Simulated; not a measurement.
# N4Re8, PBE with spin-orbit coupling: a self-consistent calculation at fixed positions

Program: an electronic-structure code (development build), plane waves with its own PAW datasets. The cell is a known structure type with other elements put in, then strained and with its atoms displaced. It was generated, and needn't be a real material.

## Input

Lengths are in Å, energies in eV and positions fractional. Keys for the starting density, mixing and convergence are left out.

```yaml
crystal:
  lattice:
    - [4.422248, -0.020086, -0.135485]
    - [-0.025558, 5.834428, -0.014484]
    - [-0.149076, -0.012525, 5.256191]
  atoms:
    - { symbol: "N", position: [0.019005, 0.370993, 0.274822] }
    - { symbol: "N", position: [0.479482, 0.101958, 0.766453] }
    - { symbol: "N", position: [0.035258, 0.605276, 0.752539] }
    - { symbol: "N", position: [0.516169, 0.882681, 0.288961] }
    - { symbol: Re, position: [0.212626, 0.12048, 0.065865] }
    - { symbol: Re, position: [0.252162, 0.355492, 0.602545] }
    - { symbol: Re, position: [0.768767, 0.354871, 0.941567] }
    - { symbol: Re, position: [0.808229, 0.10125, 0.417488] }
    - { symbol: Re, position: [0.745034, 0.885832, 0.909848] }
    - { symbol: Re, position: [0.783638, 0.621113, 0.439658] }
    - { symbol: Re, position: [0.24175, 0.604508, 0.080241] }
    - { symbol: Re, position: [0.247198, 0.862737, 0.625394] }
kpoints:
  mp_grid: { grid: [4, 3, 4], shift: [0.0, 0.5, 0.0] }
magnetization:
  noncollinear: true
  spin_orbit: true
scf:
  occupations: { method: fermi_dirac }
hamiltonian:
  pseudopotentials: { kind: paw_fr }
  xc: pbe
basis:
  ecutwfc: 420
```

## Result

- Free energy: -88684.5854 eV per cell, -7390.3821 eV per atom (its zero depends on the PAW datasets)
- Energy extrapolated to zero smearing: -88684.4542 eV per cell
- Valence electrons: 140
- k-points at the start of the run: 26
- Spin: spinor wavefunctions, with every site's spin moment under 0.01 μB

Electrons near each atom are the smooth valence density's integral over a sphere (radii in Å: N 1.02, Re 1.40). The spheres may overlap, only waves up to 11 Å⁻¹ are summed, and the values aren't ionic charges.

| Atom | Electrons |
|---|---|
| N 1 | 5.56 |
| N 2 | 5.63 |
| N 3 | 5.62 |
| N 4 | 5.19 |
| Re 5 | 14.37 |
| Re 6 | 14.54 |
| Re 7 | 14.27 |
| Re 8 | 14.39 |
| Re 9 | 14.35 |
| Re 10 | 14.32 |
| Re 11 | 14.30 |
| Re 12 | 14.71 |

Long-wave Fourier components of the smooth valence density, as the integral over the cell of the density times exp(-iG·r), in electrons:

| h k l | d, Å | Re | Im |
|---|---|---|---|
| 0 1 0 | 5.834 | 2.74 | -1.95 |
| 0 0 1 | 5.249 | 2.05 | 5.68 |
| 1 0 0 | 4.417 | 10.5 | -2.23 |
| 0 1 -1 | 3.912 | 2.35 | -5.97 |
| 0 1 1 | 3.892 | -1.48 | -1.30 |
| 1 -1 0 | 3.537 | -7.78 | 6.62 |
| 1 1 0 | 3.506 | -9.94 | -0.35 |
| 1 0 -1 | 3.482 | -6.29 | 1.29 |
| 1 0 1 | 3.285 | 3.04 | -5.21 |
| 1 -1 -1 | 2.995 | -13.0 | 3.16 |
| 1 1 -1 | 2.985 | 10.3 | 1.77 |
| 0 2 0 | 2.917 | 3.03 | 0.22 |
| 1 -1 1 | 2.875 | 6.72 | -0.94 |
| 1 1 1 | 2.850 | -4.66 | -1.43 |

This state isn't known to be the ground state.
